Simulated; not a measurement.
# Mg2Na2Rb2, PBE: a self-consistent calculation at fixed positions

Program: an electronic-structure code (development build), plane waves with its own PAW datasets. The cell is a known structure type with other elements put in, then strained and with its atoms displaced. It was generated, and needn't be a real material.

## Input

Lengths are in Å, energies in eV and positions fractional. Keys for the starting density, mixing and convergence are left out.

```yaml
crystal:
  lattice:
    - [5.074372, -0.127315, 0.059423]
    - [-0.127315, 5.290299, 0.00621]
    - [0.09757, 0.010197, 8.10414]
  atoms:
    - { symbol: Mg, position: [0.931835, 0.943831, 0.009607] }
    - { symbol: Mg, position: [0.489364, 0.524739, 0.994749] }
    - { symbol: Na, position: [0.476768, 0.049912, 0.644942] }
    - { symbol: Na, position: [0.984511, 0.500943, 0.336664] }
    - { symbol: Rb, position: [0.504219, 0.011738, 0.222328] }
    - { symbol: Rb, position: [0.982787, 0.471545, 0.813617] }
kpoints:
  mp_grid: { grid: [4, 4, 3], shift: [0.0, 0.0, 0.0] }
magnetization:
  spin_polarized: false
scf:
  occupations: { method: fermi_dirac }
  lower_state_search: "off"
hamiltonian:
  pseudopotentials: { kind: paw }
  xc: pbe
basis:
  ecutwfc: 420
```

## Result

- Free energy: -13351.4407 eV per cell, -2225.2401 eV per atom (its zero depends on the PAW datasets)
- Energy extrapolated to zero smearing: -13351.3905 eV per cell
- Valence electrons: 56
- k-points at the start of the run: 26
- Spin: not polarised

Electrons near each atom are the smooth valence density's integral over a sphere (radii in Å: Mg 1.40, Na 1.40, Rb 1.40). The spheres may overlap, only waves up to 11 Å⁻¹ are summed, and the values aren't ionic charges.

| Atom | Electrons |
|---|---|
| Mg 1 | 8.92 |
| Mg 2 | 8.91 |
| Na 3 | 8.22 |
| Na 4 | 8.24 |
| Rb 5 | 7.54 |
| Rb 6 | 7.55 |

Long-wave Fourier components of the smooth valence density, as its integral over the cell times exp(-iG·r), in electrons:

| h k l | d, Å | Re | Im |
|---|---|---|---|
| 0 0 1 | 8.102 | 13.6 | -1.31 |
| 0 1 0 | 5.285 | -0.73 | 0.32 |
| 1 0 0 | 5.069 | -0.75 | 3.49 |
| 0 1 1 | 4.434 | 0.41 | 5.26 |
| 0 1 -1 | 4.420 | -4.68 | 4.81 |
| 1 0 1 | 4.344 | 2.45 | 1.54 |
| 1 0 -1 | 4.252 | -0.09 | 5.38 |
| 0 0 2 | 4.051 | 1.52 | 1.03 |
| 1 -1 0 | 3.752 | -8.71 | -1.52 |
| 1 1 0 | 3.572 | -10.9 | 4.27 |
| 1 -1 1 | 3.425 | 20.6 | 5.63 |
| 1 -1 -1 | 3.385 | 18.1 | 3.43 |
| 1 1 1 | 3.291 | 18.2 | 4.55 |
| 1 1 -1 | 3.245 | 17.0 | 2.81 |

This state isn't known to be the ground state.
